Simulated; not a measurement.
# Ca4B4, a composed functional: a self-consistent calculation at fixed positions

Program: an electronic-structure code (development build), plane waves with its own PAW datasets. The cell is a known structure type with other elements put in, at an estimated volume, with no exact symmetry. It was generated, and needn't be a real material.

## Input

Lengths are in Å, energies in eV and positions fractional. Keys for the starting density, mixing and convergence are left out.

```yaml
crystal:
  lattice:
    - [3.99115482, -0.0385048, -0.02883287]
    - [2.05302005, -6.01971969, -0.04030371]
    - [0.04301515, -0.02588728, -5.99381935]
  atoms:
    - { symbol: Ca, position: [0.44924, 0.104606, 0.7562] }
    - { symbol: Ca, position: [0.55457, 0.887981, 0.254495] }
    - { symbol: B, position: [0.09818, 0.812697, 0.937281] }
    - { symbol: B, position: [0.904826, 0.19609, 0.444625] }
    - { symbol: B, position: [0.902567, 0.190362, 0.05797] }
    - { symbol: B, position: [0.09311, 0.801926, 0.558212] }
    - { symbol: Ca, position: [0.729237, 0.548475, 0.747009] }
    - { symbol: Ca, position: [0.28861, 0.453518, 0.244733] }
kpoints:
  mp_grid: { grid: [5, 3, 3], shift: [0.0, 0.5, 0.0] }
magnetization:
  spin_polarized: false
scf:
  occupations: { method: fermi_dirac }
  lower_state_search: "off"
hamiltonian:
  pseudopotentials: { kind: paw }
  xc: { exchange: slater, correlation: vwn5 }
basis:
  ecutwfc: 420
```

## Result

- Free energy: -7686.2253 eV per cell, -960.7782 eV per atom (its zero depends on the PAW datasets)
- Energy extrapolated to zero smearing: -7686.0934 eV per cell
- Valence electrons: 52
- k-points at the start of the run: 23
- Spin: not polarised

Electrons near each atom are the smooth valence density's integral over a sphere (radii in Å: Ca 1.40, B 1.15). The spheres may overlap, only waves up to 11 Å⁻¹ are summed, and the values aren't ionic charges.

| Atom | Electrons |
|---|---|
| Ca 1 | 8.60 |
| Ca 2 | 8.59 |
| B 3 | 2.37 |
| B 4 | 2.34 |
| B 5 | 2.37 |
| B 6 | 2.38 |
| Ca 7 | 8.58 |
| Ca 8 | 8.57 |

Long-wave Fourier components of the smooth valence density, as its integral over the cell times exp(-iG·r), in electrons:

| h k l | d, Å | Re | Im |
|---|---|---|---|
| 0 1 0 | 6.000 | 0.61 | 0.40 |
| 0 0 1 | 5.993 | 0.16 | 0.12 |
| 0 1 1 | 4.258 | 2.13 | -0.18 |
| 0 1 -1 | 4.222 | -1.81 | -0.72 |
| 1 1 0 | 3.808 | -7.90 | -0.04 |
| 1 0 0 | 3.765 | -8.94 | 0.31 |
| 1 1 1 | 3.238 | 6.73 | -0.36 |
| 1 0 1 | 3.204 | -6.88 | 0.23 |
| 1 1 -1 | 3.191 | -6.56 | 1.09 |
| 1 0 -1 | 3.173 | 6.53 | -1.10 |
| 0 2 0 | 3.000 | 7.33 | 0.02 |
| 0 0 2 | 2.997 | -18.2 | 0.19 |
| 1 2 0 | 2.852 | -2.71 | -0.49 |
| 1 -1 0 | 2.798 | -2.08 | -0.07 |

This state isn't known to be the ground state.
